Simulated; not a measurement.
# Si2Se2Zr2, LDA: a self-consistent calculation at fixed positions

Program: an electronic-structure code (development build), plane waves with its own PAW datasets. The cell is a known structure type with other elements put in, at an estimated volume. It was generated, and needn't be a real material.

## Input

Lengths are in Å, energies in eV and positions fractional. Keys for the starting density, mixing and convergence are left out.

```yaml
crystal:
  lattice:
    - [3.594868, 0.0, 0.0]
    - [0.0, 3.594868, 0.0]
    - [0.0, 0.0, 8.170155]
  atoms:
    - { symbol: Si, position: [0.0, 0.0, 0.0] }
    - { symbol: Si, position: [0.5, 0.5, 0.0] }
    - { symbol: Se, position: [0.0, 0.5, 0.615] }
    - { symbol: Se, position: [0.5, 0.0, 0.385] }
    - { symbol: Zr, position: [0.0, 0.5, 0.269] }
    - { symbol: Zr, position: [0.5, 0.0, 0.731] }
kpoints:
  mp_grid: { grid: [5, 5, 3], shift: [0.5, 0.5, 0.5] }
magnetization:
  spin_polarized: false
scf:
  occupations: { method: fermi_dirac }
  lower_state_search: "off"
hamiltonian:
  pseudopotentials: { kind: paw }
  xc: lda
basis:
  ecutwfc: 420
```

## Result

- Free energy: -20145.8488 eV per cell, -3357.6415 eV per atom (its zero depends on the PAW datasets)
- Energy extrapolated to zero smearing: -20145.8218 eV per cell
- Valence electrons: 64
- k-points at the start of the run: 12
- Spin: not polarised

Electrons near each atom are the smooth valence density's integral over a sphere (radii in Å: Si 1.40, Se 1.40, Zr 1.40). The spheres may overlap, only waves up to 11 Å⁻¹ are summed, and the values aren't ionic charges.

| Atom | Electrons |
|---|---|
| Si 1 | 3.52 |
| Si 2 | 3.52 |
| Se 3 | 15.31 |
| Se 4 | 15.31 |
| Zr 5 | 10.17 |
| Zr 6 | 10.17 |

Long-wave Fourier components of the smooth valence density, as its integral over the cell times exp(-iG·r), in electrons:

| h k l | d, Å | Re | Im |
|---|---|---|---|
| 0 0 1 | 8.170 | -18.3 | 0.00 |
| 0 0 2 | 4.085 | -8.17 | 0.00 |
| 0 1 1 | 3.290 | 0.00 | -2.23 |
| 0 1 -1 | 3.290 | 0.00 | 2.23 |
| 1 0 1 | 3.290 | 0.00 | 2.23 |
| 1 0 -1 | 3.290 | 0.00 | -2.23 |
| 0 0 3 | 2.723 | 16.5 | 0.00 |
| 0 1 2 | 2.699 | 0.00 | 17.7 |
| 0 1 -2 | 2.699 | 0.00 | -17.7 |
| 1 0 2 | 2.699 | 0.00 | -17.7 |
| 1 0 -2 | 2.699 | 0.00 | 17.7 |
| 1 1 0 | 2.542 | -27.7 | 0.00 |
| 1 -1 0 | 2.542 | -27.7 | 0.00 |
| 1 1 1 | 2.427 | 16.0 | 0.00 |

This state isn't known to be the ground state.
